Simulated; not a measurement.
# Cr4As5, PBE: a self-consistent calculation at fixed positions

Program: an electronic-structure code (development build), plane waves with its own PAW datasets. The cell is a crystal's, with a point defect. It was generated, and needn't be a real material.

## Input

Lengths are in Å, energies in eV and positions fractional. Keys for the starting density, mixing and convergence are left out.

```yaml
crystal:
  lattice:
    - [6.774534, -0.042745, -0.028893]
    - [-0.03944, 6.250864, -0.035388]
    - [-0.016188, -0.021488, 3.775327]
  atoms:
    - { symbol: Cr, position: [0.194974, 0.035842, 0.255411] }
    - { symbol: Cr, position: [0.763938, 0.953031, 0.752363] }
    - { symbol: Cr, position: [0.656873, 0.478671, 0.712385] }
    - { symbol: Cr, position: [0.337068, 0.516982, 0.261935] }
    - { symbol: As, position: [0.578737, 0.180489, 0.278408] }
    - { symbol: As, position: [0.406979, 0.771018, 0.732499] }
    - { symbol: As, position: [0.097841, 0.29298, 0.713506] }
    - { symbol: As, position: [0.928665, 0.684218, 0.251084] }
    - { symbol: As, position: [0.56009, 0.851517, 0.292001] }
kpoints:
  mp_grid: { grid: [3, 3, 5], shift: [0.0, 0.5, 0.0] }
magnetization:
  spin_polarized: false
scf:
  occupations: { method: fermi_dirac }
  lower_state_search: "off"
hamiltonian:
  pseudopotentials: { kind: paw }
  xc: pbe
basis:
  ecutwfc: 420
```

## Result

- Free energy: -37782.6340 eV per cell, -4198.0704 eV per atom (its zero depends on the PAW datasets)
- Energy extrapolated to zero smearing: -37782.3904 eV per cell
- Valence electrons: 131
- k-points at the start of the run: 23
- Spin: not polarised

Electrons near each atom are the smooth valence density's integral over a sphere (radii in Å: Cr 1.40, As 1.40). The spheres may overlap, only waves up to 11 Å⁻¹ are summed, and the values aren't ionic charges.

| Atom | Electrons |
|---|---|
| Cr 1 | 13.09 |
| Cr 2 | 13.42 |
| Cr 3 | 13.11 |
| Cr 4 | 13.30 |
| As 5 | 14.55 |
| As 6 | 14.85 |
| As 7 | 13.93 |
| As 8 | 13.89 |
| As 9 | 15.41 |

Long-wave Fourier components of the smooth valence density, as its integral over the cell times exp(-iG·r), in electrons:

| h k l | d, Å | Re | Im |
|---|---|---|---|
| 1 0 0 | 6.774 | -20.8 | 2.47 |
| 0 1 0 | 6.250 | 5.76 | 11.8 |
| 1 -1 0 | 4.623 | 4.01 | 14.3 |
| 1 1 0 | 4.565 | -9.70 | -4.69 |
| 0 0 1 | 3.775 | -12.5 | -11.4 |
| 2 0 0 | 3.387 | 2.21 | -13.2 |
| 1 0 -1 | 3.310 | 15.3 | -6.85 |
| 1 0 1 | 3.285 | -5.72 | 5.35 |
| 0 1 -1 | 3.248 | -4.15 | 8.34 |
| 0 1 1 | 3.215 | 5.98 | -6.45 |
| 0 2 0 | 3.125 | -0.15 | 3.99 |
| 2 -1 0 | 2.994 | 27.0 | -17.3 |
| 2 1 0 | 2.962 | -35.3 | -4.90 |
| 1 1 -1 | 2.930 | -20.4 | -5.63 |

This state isn't known to be the ground state.
